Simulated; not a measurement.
# InPt, r2SCANh: a self-consistent calculation at fixed positions

Program: an electronic-structure code (development build), plane waves with its own PAW datasets. The cell is a known structure type with other elements put in, then strained and with its atoms displaced. It was generated, and needn't be a real material.

## Input

Lengths are in Å, energies in eV and positions fractional. Keys for the starting density, mixing and convergence are left out.

```yaml
crystal:
  lattice:
    - [3.416662, -0.074581, -0.001681]
    - [-1.77292, 3.003328, 0.050005]
    - [-1.731926, 1.09573, 4.219506]
  atoms:
    - { symbol: In, position: [0.56979, 0.483064, 0.497672] }
    - { symbol: Pt, position: [0.88988, 0.951172, 0.076581] }
kpoints:
  mp_grid: { grid: [4, 4, 3], shift: [0, 0, 0] }
magnetization:
  spin_polarized: false
scf:
  occupations: { method: fermi_dirac }
hamiltonian:
  pseudopotentials: { kind: paw }
  xc: r2scanh
basis:
  ecutwfc: 500
```

## Result

The hybrid ran on the mesh above. Its free energy and density were then corrected to a 6×6×4 mesh, by adding the change that an r2SCAN run showed between the two meshes.

- Free energy: -18146.0569 eV per cell, -9073.0284 eV per atom (its zero depends on the PAW datasets)
- Valence electrons: 31
- k-points at the start of the run: 26
- Spin: not polarised

Electrons near each atom are the smooth valence density's integral over a sphere (radii in Å: In 1.40, Pt 1.40). The spheres may overlap, only waves up to 11 Å⁻¹ are summed, and the values aren't ionic charges.

| Atom | Electrons |
|---|---|
| In 1 | 11.78 |
| Pt 2 | 17.12 |

Long-wave Fourier components of the smooth valence density, as its integral over the cell times exp(-iG·r), in electrons:

| h k l | d, Å | Re | Im |
|---|---|---|---|
| 0 0 1 | 4.200 | 2.77 | -6.61 |
| 1 -1 -1 | 2.944 | 0.59 | 12.2 |
| 0 1 0 | 2.863 | 2.76 | 2.43 |
| 1 0 0 | 2.840 | 1.46 | 9.70 |
| 0 1 1 | 2.716 | 16.5 | -0.91 |
| 1 -1 0 | 2.703 | 14.9 | 0.10 |
| 1 0 -1 | 2.621 | 9.53 | 5.85 |
| 1 -1 -2 | 2.197 | 6.13 | 4.34 |
| 1 0 1 | 2.153 | 11.9 | -0.68 |
| 0 1 -1 | 2.123 | 10.1 | 5.52 |
| 0 0 2 | 2.100 | 8.98 | -5.56 |
| 0 1 2 | 1.952 | 0.27 | -4.38 |
| 1 -1 1 | 1.918 | 2.02 | 1.61 |
| 1 0 -2 | 1.888 | -4.39 | 7.68 |

This state isn't known to be the ground state.
